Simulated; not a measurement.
# F6I2Sn4, PBE: a self-consistent calculation at fixed positions

Program: an electronic-structure code (development build), plane waves with its own PAW datasets. The cell is a slab in vacuum. It was generated, and needn't be a real material.

## Input

Lengths are in Å, energies in eV and positions fractional. Keys for the starting density, mixing and convergence are left out.

```yaml
crystal:
  lattice:
    - [7.200747, 0.0, 0.0]
    - [-1.3569, -4.216338, 0.0]
    - [0.0, 0.0, 24.66984938]
  atoms:
    - { symbol: F, position: [0.412182, 0.187687, 0.41252575] }
    - { symbol: F, position: [0.579723, 0.788915, 0.62097236] }
    - { symbol: F, position: [0.410552, 0.215279, 0.65544986] }
    - { symbol: F, position: [0.598261, 0.783844, 0.46221092] }
    - { symbol: I, position: [0.059885, 0.994238, 0.52155411] }
    - { symbol: I, position: [0.008115, 0.061927, 0.34455014] }
    - { symbol: F, position: [0.583841, 0.420018, 0.53852983] }
    - { symbol: F, position: [0.408089, 0.736173, 0.34912039] }
    - { symbol: Sn, position: [0.728845, 0.41955, 0.45472299] }
    - { symbol: Sn, position: [0.288184, 0.705474, 0.6544046] }
    - { symbol: Sn, position: [0.741331, 0.334425, 0.60118588] }
    - { symbol: Sn, position: [0.300161, 0.690062, 0.41997433] }
kpoints:
  mp_grid: { grid: [3, 4, 1], shift: [0.5, 0.5, 0.0] }
magnetization:
  spin_polarized: false
scf:
  occupations: { method: cold, width: 0.1084 }
  lower_state_search: "off"
hamiltonian:
  pseudopotentials: { kind: paw }
  xc: pbe
efield:
  axis: 3
  dipole_correction: true
  amplitude: -0.286
basis:
  ecutwfc: 420
```

## Result

- Free energy: -43973.8687 eV per cell, -3664.4891 eV per atom (its zero depends on the PAW datasets)
- Energy extrapolated to zero smearing: -43973.8612 eV per cell
- Valence electrons: 132
- k-points at the start of the run: 6
- Spin: not polarised

Electrons near each atom are the smooth valence density's integral over a sphere (radii in Å: F 0.96, I 1.40, Sn 1.40). The spheres may overlap, only waves up to 11 Å⁻¹ are summed, and the values aren't ionic charges.

| Atom | Electrons |
|---|---|
| F 1 | 6.69 |
| F 2 | 6.68 |
| F 3 | 6.67 |
| F 4 | 6.71 |
| I 5 | 15.02 |
| I 6 | 14.95 |
| F 7 | 6.70 |
| F 8 | 6.71 |
| Sn 9 | 11.97 |
| Sn 10 | 12.00 |
| Sn 11 | 12.01 |
| Sn 12 | 12.32 |

Long-wave Fourier components of the smooth valence density, as the integral over the cell of the density times exp(-iG·r), in electrons:

| h k l | d, Å | Re | Im |
|---|---|---|---|
| 0 0 1 | 24.670 | -103 | -1.34 |
| 0 0 2 | 12.335 | 38.1 | 3.42 |
| 0 0 3 | 8.223 | 16.2 | -6.48 |
| 1 0 0 | 6.854 | -13.9 | -5.99 |
| 1 0 1 | 6.604 | 7.56 | -13.0 |
| 1 0 -1 | 6.604 | 14.5 | 11.6 |
| 0 0 4 | 6.168 | -29.5 | 9.99 |
| 1 0 2 | 5.992 | 5.86 | 23.9 |
| 1 0 -2 | 5.992 | -12.5 | 3.73 |
| 1 0 3 | 5.265 | -20.8 | -12.8 |
| 1 0 -3 | 5.265 | 7.66 | -26.7 |
| 0 0 5 | 4.934 | 8.57 | -12.5 |
| 1 0 4 | 4.585 | 27.0 | -13.2 |
| 1 0 -4 | 4.585 | 2.36 | 36.8 |

This state isn't known to be the ground state.
